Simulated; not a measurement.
# W2As4, revPBE: a self-consistent calculation at fixed positions

Program: an electronic-structure code (development build), plane waves with its own PAW datasets. The cell is a known structure type with other elements put in, at an estimated volume. It was generated, and needn't be a real material.

## Input

Lengths are in Å, energies in eV and positions fractional. Keys for the starting density, mixing and convergence are left out.

```yaml
crystal:
  lattice:
    - [0.0, 3.33177202, 0.0]
    - [4.57714784, -1.66588601, 0.0]
    - [-0.75779633, 1.66588601, -6.79210032]
  atoms:
    - { symbol: W, position: [0.8452, 0.3922, 0.7018] }
    - { symbol: W, position: [0.1548, 0.6078, 0.2982] }
    - { symbol: As, position: [0.1665, 0.2568, 0.9688] }
    - { symbol: As, position: [0.8785, 0.7432, 0.0312] }
    - { symbol: As, position: [0.5933, 0.8021, 0.6067] }
    - { symbol: As, position: [0.3979, 0.1979, 0.3933] }
kpoints:
  mp_grid: { grid: [6, 4, 3], shift: [0.0, 0.5, 0.0] }
magnetization:
  spin_polarized: false
scf:
  occupations: { method: cold, width: 0.0238 }
  lower_state_search: "off"
hamiltonian:
  pseudopotentials: { kind: paw }
  xc: revpbe
basis:
  ecutwfc: 420
```

## Result

- Free energy: -40229.1174 eV per cell, -6704.8529 eV per atom (its zero depends on the PAW datasets)
- Energy extrapolated to zero smearing: -40229.1171 eV per cell
- Valence electrons: 88
- k-points at the start of the run: 36
- Spin: not polarised

Electrons near each atom are the smooth valence density's integral over a sphere (radii in Å: W 1.40, As 1.40). The spheres may overlap, only waves up to 11 Å⁻¹ are summed, and the values aren't ionic charges.

| Atom | Electrons |
|---|---|
| W 1 | 12.54 |
| W 2 | 12.54 |
| As 3 | 14.32 |
| As 4 | 14.32 |
| As 5 | 14.23 |
| As 6 | 14.23 |

Long-wave Fourier components of the smooth valence density, as the integral over the cell of the density times exp(-iG·r), in electrons:

| h k l | d, Å | Re | Im |
|---|---|---|---|
| 0 0 1 | 6.792 | -1.87 | 0.00 |
| 0 1 0 | 4.549 | -9.29 | 0.00 |
| 0 1 -1 | 3.990 | -4.63 | 0.00 |
| 0 1 1 | 3.599 | -0.78 | 0.00 |
| 0 0 2 | 3.396 | 11.1 | 0.00 |
| 1 0 0 | 3.075 | 4.33 | -2.23 |
| 1 -1 1 | 3.075 | 4.33 | -2.23 |
| 1 0 1 | 3.024 | 6.66 | -2.00 |
| 1 -1 0 | 3.024 | 6.66 | -2.00 |
| 0 1 -2 | 2.879 | -10.9 | 0.00 |
| 1 0 -1 | 2.621 | 34.1 | -0.65 |
| 1 -1 2 | 2.621 | 34.1 | -0.65 |
| 0 1 2 | 2.587 | 27.6 | 0.00 |
| 1 0 2 | 2.529 | 21.9 | -2.00 |

This state isn't known to be the ground state.
